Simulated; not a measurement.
# LaCuGa3, PBE: a self-consistent calculation at fixed positions

Program: an electronic-structure code (development build), plane waves with its own PAW datasets. The cell is strained, with displaced atoms. It was generated, and needn't be a real material.

## Input

Lengths are in Å, energies in eV and positions fractional. Keys for the starting density, mixing and convergence are left out.

```yaml
crystal:
  lattice:
    - [0.017922, 4.191931, 0.030576]
    - [4.249682, 0.017922, 0.01612]
    - [2.114143, 2.067639, -5.099594]
  atoms:
    - { symbol: La, position: [0.100499, 0.071058, 0.737878] }
    - { symbol: Cu, position: [0.544269, 0.522323, 0.942835] }
    - { symbol: Ga, position: [0.865342, 0.338134, 0.219946] }
    - { symbol: Ga, position: [0.446009, 0.916473, 0.197808] }
    - { symbol: Ga, position: [0.781837, 0.785873, 0.480392] }
kpoints:
  mp_grid: { grid: [5, 5, 4], shift: [0.0, 0.0, 0.0] }
magnetization:
  spin_polarized: false
scf:
  occupations: { method: fermi_dirac }
  lower_state_search: "off"
hamiltonian:
  pseudopotentials: { kind: paw }
  xc: pbe
basis:
  ecutwfc: 420
```

## Result

- Free energy: -24225.9697 eV per cell, -4845.1939 eV per atom (its zero depends on the PAW datasets)
- Energy extrapolated to zero smearing: -24225.9443 eV per cell
- Valence electrons: 69
- k-points at the start of the run: 51
- Spin: not polarised

Electrons near each atom are the smooth valence density's integral over a sphere (radii in Å: La 1.40, Cu 1.40, Ga 1.40). The spheres may overlap, only waves up to 11 Å⁻¹ are summed, and the values aren't ionic charges.

| Atom | Electrons |
|---|---|
| La 1 | 8.28 |
| Cu 2 | 18.86 |
| Ga 3 | 12.35 |
| Ga 4 | 12.34 |
| Ga 5 | 12.49 |

Long-wave Fourier components of the smooth valence density, as its integral over the cell times exp(-iG·r), in electrons:

| h k l | d, Å | Re | Im |
|---|---|---|---|
| 0 0 1 | 5.122 | 10.1 | -9.55 |
| 0 1 0 | 3.936 | -4.86 | 6.24 |
| 0 1 1 | 3.915 | -16.6 | -11.4 |
| 1 0 0 | 3.899 | -11.6 | 15.4 |
| 1 0 1 | 3.860 | -11.3 | -3.85 |
| 1 1 1 | 2.997 | 9.96 | -2.31 |
| 1 -1 0 | 2.972 | 9.37 | 0.76 |
| 0 1 -1 | 2.672 | -12.0 | -1.58 |
| 1 0 -1 | 2.667 | -20.9 | -4.03 |
| 0 1 2 | 2.652 | -16.3 | 2.42 |
| 1 0 2 | 2.629 | -13.7 | 3.20 |
| 1 1 0 | 2.604 | 3.14 | -19.0 |
| 1 -1 -1 | 2.576 | -4.23 | -23.5 |
| 1 1 2 | 2.569 | -1.77 | 22.5 |

This state isn't known to be the ground state.
